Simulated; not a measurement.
# Tb3In3Rh3, r2SCAN: a self-consistent calculation at fixed positions

Program: an electronic-structure code (development build), plane waves with its own PAW datasets. The cell is strained, with displaced atoms. It was generated, and needn't be a real material.

## Input

Lengths are in Å, energies in eV and positions fractional. Keys for the starting density, mixing and convergence are left out.

```yaml
crystal:
  lattice:
    - [3.812465, 6.575353, 0.03856]
    - [-3.789263, 6.561958, 0.090435]
    - [-0.027075, 0.038871, 3.981569]
  atoms:
    - { symbol: Tb, position: [0.60848, 0.406584, 0.481171] }
    - { symbol: Tb, position: [0.383811, 0.012655, 0.450508] }
    - { symbol: Tb, position: [0.979752, 0.593273, 0.54778] }
    - { symbol: In, position: [0.248424, 0.746977, 0.000524] }
    - { symbol: In, position: [0.756125, 0.98435, 0.011782] }
    - { symbol: In, position: [0.979819, 0.266873, 0.003046] }
    - { symbol: Rh, position: [0.992573, 0.003329, 0.517409] }
    - { symbol: Rh, position: [0.342698, 0.330631, 0.983387] }
    - { symbol: Rh, position: [0.665932, 0.648112, 0.029213] }
kpoints:
  mp_grid: { grid: [3, 3, 5], shift: [0.0, 0.0, 0.5] }
magnetization:
  spin_polarized: true
scf:
  occupations: { method: fermi_dirac }
hamiltonian:
  pseudopotentials: { kind: paw }
  xc: r2scan
basis:
  ecutwfc: 500
```

## Result

- Free energy: -65958.9396 eV per cell, -7328.7711 eV per atom (its zero depends on the PAW datasets)
- Energy extrapolated to zero smearing: -65958.8298 eV per cell
- Valence electrons: 147
- k-points at the start of the run: 23
- Spin: collinear
- Total spin moment of the cell: about 6.2 μB

Electrons near each atom are the smooth valence density's integral over a sphere (radii in Å: Tb 1.40, In 1.40, Rh 1.40). The spheres may overlap, only waves up to 11 Å⁻¹ are summed, and the values aren't ionic charges. The spin moments are the program's own, from other spheres that don't overlap.

| Atom | Electrons | Spin moment, μB |
|---|---|---|
| Tb 1 | 16.75 | 5.99 |
| Tb 2 | 16.67 | -6.00 |
| Tb 3 | 16.70 | 6.02 |
| In 4 | 11.56 | 0.00 |
| In 5 | 11.58 | 0.01 |
| In 6 | 11.66 | 0.00 |
| Rh 7 | 16.37 | 0.01 |
| Rh 8 | 16.22 | 0.00 |
| Rh 9 | 16.36 | -0.02 |

Long-wave Fourier components of the smooth valence density, as the integral over the cell of the density times exp(-iG·r), in electrons:

| h k l | d, Å | Re | Im |
|---|---|---|---|
| 1 0 0 | 6.590 | 2.19 | 4.11 |
| 0 1 0 | 6.568 | -2.54 | -1.62 |
| 1 1 0 | 6.568 | 1.55 | -4.11 |
| 0 0 1 | 3.981 | 0.77 | -2.29 |
| 1 -1 0 | 3.801 | 12.6 | -15.1 |
| 2 1 0 | 3.800 | 10.8 | 10.0 |
| 1 2 0 | 3.788 | 10.5 | -3.71 |
| 0 1 1 | 3.437 | -9.27 | -2.93 |
| 1 1 1 | 3.434 | -12.9 | 2.59 |
| 1 0 -1 | 3.410 | -10.2 | -9.98 |
| 1 0 1 | 3.404 | -7.42 | 8.54 |
| 1 1 -1 | 3.375 | 0.78 | 2.87 |
| 0 1 -1 | 3.372 | -8.38 | 5.63 |
| 2 0 0 | 3.295 | 8.56 | 7.46 |

This state isn't known to be the ground state. An open f shell has many self-consistent states, and a run often ends in a higher one.
